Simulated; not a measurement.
# ErSnPd2, a composed functional: a self-consistent calculation at fixed positions

Program: an electronic-structure code (development build), plane waves with its own PAW datasets. The cell matches entry 1524550 of the Crystallography Open Database, at 0.966 times its volume per atom.

## Input

Lengths are in Å, energies in eV and positions fractional. Keys for the starting density, mixing and convergence are left out.

```yaml
crystal:
  lattice:
    - [0.0, 3.30378013, 3.30378013]
    - [3.30378013, 0.0, 3.30378013]
    - [3.30378013, 3.30378013, 0.0]
  atoms:
    - { symbol: Er, position: [0.0, 0.0, 0.0], spin: 3.0 }
    - { symbol: Sn, position: [0.5, 0.5, 0.5] }
    - { symbol: Pd, position: [0.25, 0.25, 0.25], spin: 1.0 }
    - { symbol: Pd, position: [0.75, 0.75, 0.75], spin: 1.0 }
kpoints:
  mp_grid: { grid: [5, 5, 5], shift: [0, 0, 0] }
magnetization:
  spin_polarized: true
scf:
  occupations: { method: fermi_dirac, width: 0.0192 }
hamiltonian:
  pseudopotentials: { kind: paw }
  xc: { exchange: pbesol, correlation: pbesol, exx: { coeff: 0.076 } }
basis:
  ecutwfc: 420
```

## Result

- Free energy: -31768.7012 eV per cell, -7942.1753 eV per atom (its zero depends on the PAW datasets)
- Energy extrapolated to zero smearing: -31768.7008 eV per cell
- Valence electrons: 72
- k-points at the start of the run: 10
- Spin: collinear
- Total spin moment of the cell: about 2.8 μB

Electrons near each atom are the smooth valence density's integral over a sphere (radii in Å: Er 1.40, Sn 1.40, Pd 1.40). The spheres may overlap, only waves up to 11 Å⁻¹ are summed, and the values aren't ionic charges. The spin moments are the program's own, from other spheres that don't overlap.

| Atom | Electrons | Spin moment, μB |
|---|---|---|
| Er 1 | 20.06 | 2.78 |
| Sn 2 | 12.39 | -0.01 |
| Pd 3 | 17.42 | 0.00 |
| Pd 4 | 17.42 | 0.00 |

Long-wave Fourier components of the smooth valence density, as its integral over the cell times exp(-iG·r), in electrons:

| h k l | d, Å | Re | Im |
|---|---|---|---|
| 0 0 1 | 3.815 | 6.77 | 0.00 |
| 0 1 0 | 3.815 | 6.77 | 0.00 |
| 1 0 0 | 3.815 | 6.78 | 0.00 |
| 1 1 1 | 3.815 | 6.77 | 0.00 |
| 0 1 1 | 3.304 | -0.95 | 0.00 |
| 1 0 1 | 3.304 | -0.95 | 0.00 |
| 1 1 0 | 3.304 | -0.95 | 0.00 |
| 0 1 -1 | 2.336 | 36.4 | 0.00 |
| 1 0 -1 | 2.336 | 36.4 | 0.00 |
| 1 1 2 | 2.336 | 36.4 | 0.00 |
| 1 2 1 | 2.336 | 36.4 | 0.00 |
| 1 -1 0 | 2.336 | 36.4 | 0.00 |
| 2 1 1 | 2.336 | 36.4 | 0.00 |
| 0 1 2 | 1.992 | 4.91 | 0.00 |

This state isn't known to be the ground state. An open f shell has many self-consistent states, and a run often ends in a higher one.
